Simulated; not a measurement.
# PdF6Ca, a composed functional: a self-consistent calculation at fixed positions

Program: an electronic-structure code (development build), plane waves with its own PAW datasets. The cell is a known structure type with other elements put in, at an estimated volume. It was generated, and needn't be a real material.

## Input

Lengths are in Å, energies in eV and positions fractional. Keys for the starting density, mixing and convergence are left out.

```yaml
crystal:
  lattice:
    - [5.174244, 0.0, 0.0]
    - [-2.587122, 4.481034, 0.0]
    - [-2.587122, 1.493678, 4.864846]
  atoms:
    - { symbol: Pd, position: [0.0, 0.0, 0.0] }
    - { symbol: F, position: [0.245, 0.095, 0.79] }
    - { symbol: F, position: [0.905, 0.36, 0.79] }
    - { symbol: F, position: [0.64, 0.755, 0.79] }
    - { symbol: F, position: [0.755, 0.905, 0.21] }
    - { symbol: F, position: [0.095, 0.64, 0.21] }
    - { symbol: F, position: [0.36, 0.245, 0.21] }
    - { symbol: Ca, position: [0.5, 0.5, 0.5] }
kpoints:
  mp_grid: { grid: [3, 3, 2], shift: [0, 0, 0] }
magnetization:
  spin_polarized: false
scf:
  occupations: { method: gaussian, width: 0.0679 }
hamiltonian:
  pseudopotentials: { kind: paw }
  xc: { preset: r2scan0, exx: 0.288 }
basis:
  ecutwfc: 500
```

## Result

The hybrid ran on the mesh above. Its free energy and density were then corrected to a 4×4×4 mesh, by adding the change that an r2SCAN run showed between the two meshes.

- Free energy: -13663.8491 eV per cell, -1707.9811 eV per atom (its zero depends on the PAW datasets)
- Valence electrons: 70
- k-points at the start of the run: 10
- Spin: not polarised

Electrons near each atom are the smooth valence density's integral over a sphere (radii in Å: Pd 1.40, F 0.96, Ca 1.40). The spheres may overlap, only waves up to 11 Å⁻¹ are summed, and the values aren't ionic charges.

| Atom | Electrons |
|---|---|
| Pd 1 | 18.46 |
| F 2 | 6.79 |
| F 3 | 6.79 |
| F 4 | 6.79 |
| F 5 | 6.79 |
| F 6 | 6.79 |
| F 7 | 6.79 |
| Ca 8 | 8.56 |

Long-wave Fourier components of the smooth valence density, as its integral over the cell times exp(-iG·r), in electrons:

| h k l | d, Å | Re | Im |
|---|---|---|---|
| 0 0 1 | 4.865 | 16.8 | 0.00 |
| 1 0 0 | 4.284 | 9.52 | 0.00 |
| 1 -1 -1 | 4.284 | 9.52 | 0.00 |
| 0 1 0 | 4.284 | 9.52 | 0.00 |
| 1 0 -1 | 3.818 | 24.2 | 0.00 |
| 1 -1 0 | 3.818 | 24.2 | 0.00 |
| 0 1 1 | 3.818 | 24.2 | 0.00 |
| 1 0 1 | 2.829 | 13.2 | 0.00 |
| 0 1 -1 | 2.829 | 13.2 | 0.00 |
| 1 -1 -2 | 2.829 | 13.2 | 0.00 |
| 2 -1 -1 | 2.587 | 0.65 | 0.00 |
| 1 1 0 | 2.587 | 0.65 | 0.00 |
| 1 -2 -1 | 2.587 | 0.65 | 0.00 |
| 0 1 2 | 2.446 | 4.35 | 0.00 |

This state isn't known to be the ground state.
